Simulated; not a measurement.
# Au4Pb2P4, a composed functional: a self-consistent calculation at fixed positions

Program: an electronic-structure code (development build), plane waves with its own PAW datasets. The cell matches entry 1510454 of the Crystallography Open Database, at 1.024 times its volume per atom.

## Input

Lengths are in Å, energies in eV and positions fractional. Keys for the starting density, mixing and convergence are left out.

```yaml
crystal:
  lattice:
    - [3.26258, 0.0, 0.0]
    - [1.63129, -5.731743, 0.0]
    - [0.0, 0.0, -11.309147]
  atoms:
    - { symbol: Au, position: [0.22403, 0.55194, 0.75] }
    - { symbol: Au, position: [0.77597, 0.44806, 0.25] }
    - { symbol: Au, position: [0.0, 0.0, 0.0] }
    - { symbol: Au, position: [0.0, 0.0, 0.5] }
    - { symbol: Pb, position: [0.47665, 0.0467, 0.75] }
    - { symbol: Pb, position: [0.52335, 0.9533, 0.25] }
    - { symbol: P, position: [0.20138, 0.59724, 0.95605] }
    - { symbol: P, position: [0.79862, 0.40276, 0.45605] }
    - { symbol: P, position: [0.79862, 0.40276, 0.04395] }
    - { symbol: P, position: [0.20138, 0.59724, 0.54395] }
kpoints:
  mp_grid: { grid: [6, 3, 2], shift: [0.0, 0.5, 0.0] }
magnetization:
  spin_polarized: false
scf:
  occupations: { method: fermi_dirac, width: 0.0332 }
  lower_state_search: "off"
hamiltonian:
  pseudopotentials: { kind: paw }
  xc: { exchange: { slater: 0.58, pbe: 0.42 }, correlation: pbe }
basis:
  ecutwfc: 420
```

## Result

- Free energy: -77989.5067 eV per cell, -7798.9507 eV per atom (its zero depends on the PAW datasets)
- Energy extrapolated to zero smearing: -77989.4959 eV per cell
- Valence electrons: 124
- k-points at the start of the run: 20
- Spin: not polarised

Electrons near each atom are the smooth valence density's integral over a sphere (radii in Å: Au 1.40, Pb 1.40, P 1.39). The spheres may overlap, only waves up to 11 Å⁻¹ are summed, and the values aren't ionic charges.

| Atom | Electrons |
|---|---|
| Au 1 | 17.95 |
| Au 2 | 17.95 |
| Au 3 | 17.90 |
| Au 4 | 17.90 |
| Pb 5 | 11.92 |
| Pb 6 | 11.92 |
| P 7 | 4.96 |
| P 8 | 4.96 |
| P 9 | 4.96 |
| P 10 | 4.96 |

Long-wave Fourier components of the smooth valence density, as its integral over the cell times exp(-iG·r), in electrons:

| h k l | d, Å | Re | Im |
|---|---|---|---|
| 0 1 0 | 5.732 | 11.5 | 0.00 |
| 0 0 2 | 5.655 | -10.3 | 0.00 |
| 0 1 1 | 5.113 | -5.99 | 0.00 |
| 0 1 -1 | 5.113 | 5.99 | 0.00 |
| 0 1 2 | 4.025 | 29.9 | 0.00 |
| 0 1 -2 | 4.025 | 29.9 | 0.00 |
| 0 1 3 | 3.150 | 0.18 | 0.00 |
| 0 1 -3 | 3.150 | -0.18 | 0.00 |
| 1 0 0 | 3.138 | 15.1 | 0.00 |
| 1 1 0 | 3.138 | 15.1 | 0.00 |
| 1 0 1 | 3.024 | 27.1 | 0.00 |
| 1 0 -1 | 3.024 | -27.1 | 0.00 |
| 1 1 1 | 3.024 | -27.1 | 0.00 |
| 1 1 -1 | 3.024 | 27.1 | 0.00 |

This state isn't known to be the ground state.
